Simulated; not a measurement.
# Hf2Te2Ge2, PBE: a self-consistent calculation at fixed positions

Program: an electronic-structure code (development build), plane waves with its own PAW datasets. The cell is strained, with displaced atoms. It was generated, and needn't be a real material.

## Input

Lengths are in Å, energies in eV and positions fractional. Keys for the starting density, mixing and convergence are left out.

```yaml
crystal:
  lattice:
    - [3.902884, 0.001064, -0.039604]
    - [0.001064, 3.907841, -0.008675]
    - [-0.086985, -0.019053, 8.597542]
  atoms:
    - { symbol: Hf, position: [0.933307, 0.494397, 0.241481] }
    - { symbol: Hf, position: [0.460067, 0.963976, 0.733997] }
    - { symbol: Te, position: [0.026837, 0.48647, 0.638639] }
    - { symbol: Te, position: [0.441104, 0.006324, 0.405132] }
    - { symbol: Ge, position: [0.013221, 0.023742, 0.018106] }
    - { symbol: Ge, position: [0.468499, 0.499986, 0.018254] }
kpoints:
  mp_grid: { grid: [5, 5, 2], shift: [0.5, 0.0, 0.5] }
magnetization:
  spin_polarized: false
scf:
  occupations: { method: fermi_dirac }
  lower_state_search: "off"
hamiltonian:
  pseudopotentials: { kind: paw }
  xc: pbe
basis:
  ecutwfc: 420
```

## Result

- Free energy: -53995.1586 eV per cell, -8999.1931 eV per atom (its zero depends on the PAW datasets)
- Energy extrapolated to zero smearing: -53995.1443 eV per cell
- Valence electrons: 112
- k-points at the start of the run: 25
- Spin: not polarised

Electrons near each atom are the smooth valence density's integral over a sphere (radii in Å: Hf 1.40, Te 1.40, Ge 1.40). The spheres may overlap, only waves up to 11 Å⁻¹ are summed, and the values aren't ionic charges.

| Atom | Electrons |
|---|---|
| Hf 1 | 23.94 |
| Hf 2 | 24.01 |
| Te 3 | 14.35 |
| Te 4 | 14.24 |
| Ge 5 | 13.04 |
| Ge 6 | 13.07 |

Long-wave Fourier components of the smooth valence density, as its integral over the cell times exp(-iG·r), in electrons:

| h k l | d, Å | Re | Im |
|---|---|---|---|
| 0 0 1 | 8.596 | 3.42 | -0.10 |
| 0 0 2 | 4.298 | -16.5 | -12.3 |
| 0 1 0 | 3.908 | -0.59 | 0.76 |
| 1 0 0 | 3.902 | -0.32 | -5.94 |
| 1 0 -1 | 3.581 | -7.00 | 24.7 |
| 0 1 -1 | 3.563 | -0.34 | -24.6 |
| 0 1 1 | 3.551 | -9.74 | 22.4 |
| 1 0 1 | 3.526 | 15.8 | -19.8 |
| 1 0 -2 | 2.919 | -4.69 | 9.02 |
| 0 1 -2 | 2.898 | 5.51 | -20.5 |
| 0 1 2 | 2.885 | 5.36 | 11.4 |
| 0 0 3 | 2.865 | 29.6 | -10.1 |
| 1 0 2 | 2.860 | -2.93 | -21.1 |
| 1 1 0 | 2.762 | -28.1 | -17.2 |

This state isn't known to be the ground state.
